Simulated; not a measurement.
# Tb2Pt4, HSE06: a self-consistent calculation at fixed positions

Program: an electronic-structure code (development build), plane waves with its own PAW datasets. The cell is a known structure type with other elements put in, at an estimated volume. It was generated, and needn't be a real material.

## Input

Lengths are in Å, energies in eV and positions fractional. Keys for the starting density, mixing and convergence are left out.

```yaml
crystal:
  lattice:
    - [2.38839069, 4.13680904, 0.0]
    - [-2.38839069, 4.13680904, 0.0]
    - [0.0, 0.0, 5.97367967]
  atoms:
    - { symbol: Tb, position: [0.3333, 0.3334, 0.25], spin: 4.2 }
    - { symbol: Tb, position: [0.6666, 0.6667, 0.75], spin: 4.2 }
    - { symbol: Pt, position: [0.0, 0.0, 0.0] }
    - { symbol: Pt, position: [0.0, 0.0, 0.5] }
    - { symbol: Pt, position: [0.3333, 0.3334, 0.75] }
    - { symbol: Pt, position: [0.6666, 0.6667, 0.25] }
  symmetry: { detect: false, time_reversal: true }
kpoints:
  mp_grid: { grid: [3, 3, 2], shift: [0, 0, 0] }
magnetization:
  spin_polarized: true
scf:
  occupations: { method: fermi_dirac, width: 0.1166 }
hamiltonian:
  pseudopotentials: { kind: paw }
  xc: hse06
basis:
  ecutwfc: 420
```

## Result

The hybrid ran on the mesh above. Its free energy and density were then corrected to a 4×4×3 mesh, by adding the change that a PBE run showed between the two meshes.

- Free energy: -69997.9110 eV per cell, -11666.3185 eV per atom (its zero depends on the PAW datasets)
- Valence electrons: 110
- k-points at the start of the run: 10
- Spin: collinear
- Total spin moment of the cell: about 12.4 μB

Electrons near each atom are the smooth valence density's integral over a sphere (radii in Å: Tb 1.40, Pt 1.40). The spheres may overlap, only waves up to 11 Å⁻¹ are summed, and the values aren't ionic charges. The spin moments are the program's own, from other spheres that don't overlap.

| Atom | Electrons | Spin moment, μB |
|---|---|---|
| Tb 1 | 16.78 | 6.02 |
| Tb 2 | 16.78 | 6.02 |
| Pt 3 | 16.86 | 0.04 |
| Pt 4 | 16.86 | 0.04 |
| Pt 5 | 17.09 | 0.03 |
| Pt 6 | 17.09 | 0.03 |

Long-wave Fourier components of the smooth valence density, as the integral over the cell of the density times exp(-iG·r), in electrons:

| h k l | d, Å | Re | Im |
|---|---|---|---|
| 0 1 0 | 4.137 | -0.40 | 0.01 |
| 1 0 0 | 4.137 | -0.40 | -0.01 |
| 1 1 0 | 4.137 | -0.38 | 0.00 |
| 0 1 1 | 3.401 | -0.72 | 0.00 |
| 0 1 -1 | 3.401 | 0.72 | 0.00 |
| 1 0 1 | 3.401 | -0.72 | 0.00 |
| 1 0 -1 | 3.401 | 0.72 | 0.00 |
| 1 1 1 | 3.401 | 0.72 | 0.00 |
| 1 1 -1 | 3.401 | -0.72 | 0.00 |
| 0 0 2 | 2.987 | -22.9 | 0.00 |
| 0 1 2 | 2.422 | 35.2 | 0.00 |
| 0 1 -2 | 2.422 | 35.2 | -0.01 |
| 1 0 2 | 2.422 | 35.2 | 0.01 |
| 1 0 -2 | 2.422 | 35.2 | 0.00 |

This state isn't known to be the ground state. The atoms' spin moments are those before the correction to the finer mesh. A hybrid can settle in a wrong state on a partly filled d or f shell, so these values are doubtful.
